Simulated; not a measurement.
# Eu2P2, PBE +U: a self-consistent calculation at fixed positions

Program: an electronic-structure code (development build), plane waves with its own PAW datasets. The cell is a known structure type with other elements put in, at an estimated volume. It was generated, and needn't be a real material.

## Input

Lengths are in Å, energies in eV and positions fractional. Keys for the starting density, mixing and convergence are left out.

```yaml
crystal:
  lattice:
    - [2.89352685, 2.89352685, 0.0]
    - [-2.89352685, 2.89352685, 0.0]
    - [0.0, 0.0, 5.78705369]
  atoms:
    - { symbol: Eu, position: [0.0, 0.0, 0.0], spin: 6.0 }
    - { symbol: Eu, position: [0.5, 0.5, 0.5], spin: 6.0 }
    - { symbol: P, position: [0.0, 0.0, 0.5] }
    - { symbol: P, position: [0.5, 0.5, 0.0] }
kpoints:
  mp_grid: { grid: [5, 5, 3], shift: [0.0, 0.0, 0.0] }
magnetization:
  spin_polarized: true
scf:
  occupations: { method: gaussian, width: 0.0239 }
hamiltonian:
  pseudopotentials: { kind: paw }
  xc: pbe
  hubbard:
    projectors: all-electron-ortho-atomic
    sites: [{ species: Eu, l: f, u_eff: 6.5 }]
basis:
  ecutwfc: 420
```

## Result

- Free energy: -19046.7692 eV per cell, -4761.6923 eV per atom (its zero depends on the PAW datasets)
- Energy extrapolated to zero smearing: -19046.7689 eV per cell
- Valence electrons: 44
- k-points at the start of the run: 38 (the crystal's symmetry wasn't imposed)
- Spin: collinear
- Total spin moment of the cell: about 12.9 μB

Electrons near each atom are the smooth valence density's integral over a sphere (radii in Å: Eu 1.40, P 1.39). The spheres may overlap, only waves up to 11 Å⁻¹ are summed, and the values aren't ionic charges. The spin moments are the program's own, from other spheres that don't overlap.

| Atom | Electrons | Spin moment, μB |
|---|---|---|
| Eu 1 | 14.93 | 6.70 |
| Eu 2 | 14.68 | 6.21 |
| P 3 | 4.53 | -0.08 |
| P 4 | 4.50 | -0.14 |

Long-wave Fourier components of the smooth valence density, as its integral over the cell times exp(-iG·r), in electrons:

| h k l | d, Å | Re | Im |
|---|---|---|---|
| 0 0 1 | 5.787 | 0.14 | 0.00 |
| 0 1 0 | 4.092 | 0.20 | 0.00 |
| 1 0 0 | 4.092 | 0.20 | 0.00 |
| 0 1 1 | 3.341 | 16.6 | 0.00 |
| 0 1 -1 | 3.341 | 16.6 | 0.00 |
| 1 0 1 | 3.341 | 16.6 | 0.00 |
| 1 0 -1 | 3.341 | 16.6 | 0.00 |
| 1 1 0 | 2.893 | 22.0 | 0.00 |
| 1 -1 0 | 2.893 | 22.0 | 0.00 |
| 0 0 2 | 2.893 | 22.0 | 0.00 |
| 1 1 1 | 2.588 | 0.21 | 0.00 |
| 1 1 -1 | 2.588 | 0.21 | 0.00 |
| 1 -1 1 | 2.588 | 0.21 | 0.00 |
| 1 -1 -1 | 2.588 | 0.21 | 0.00 |

This state isn't known to be the ground state.
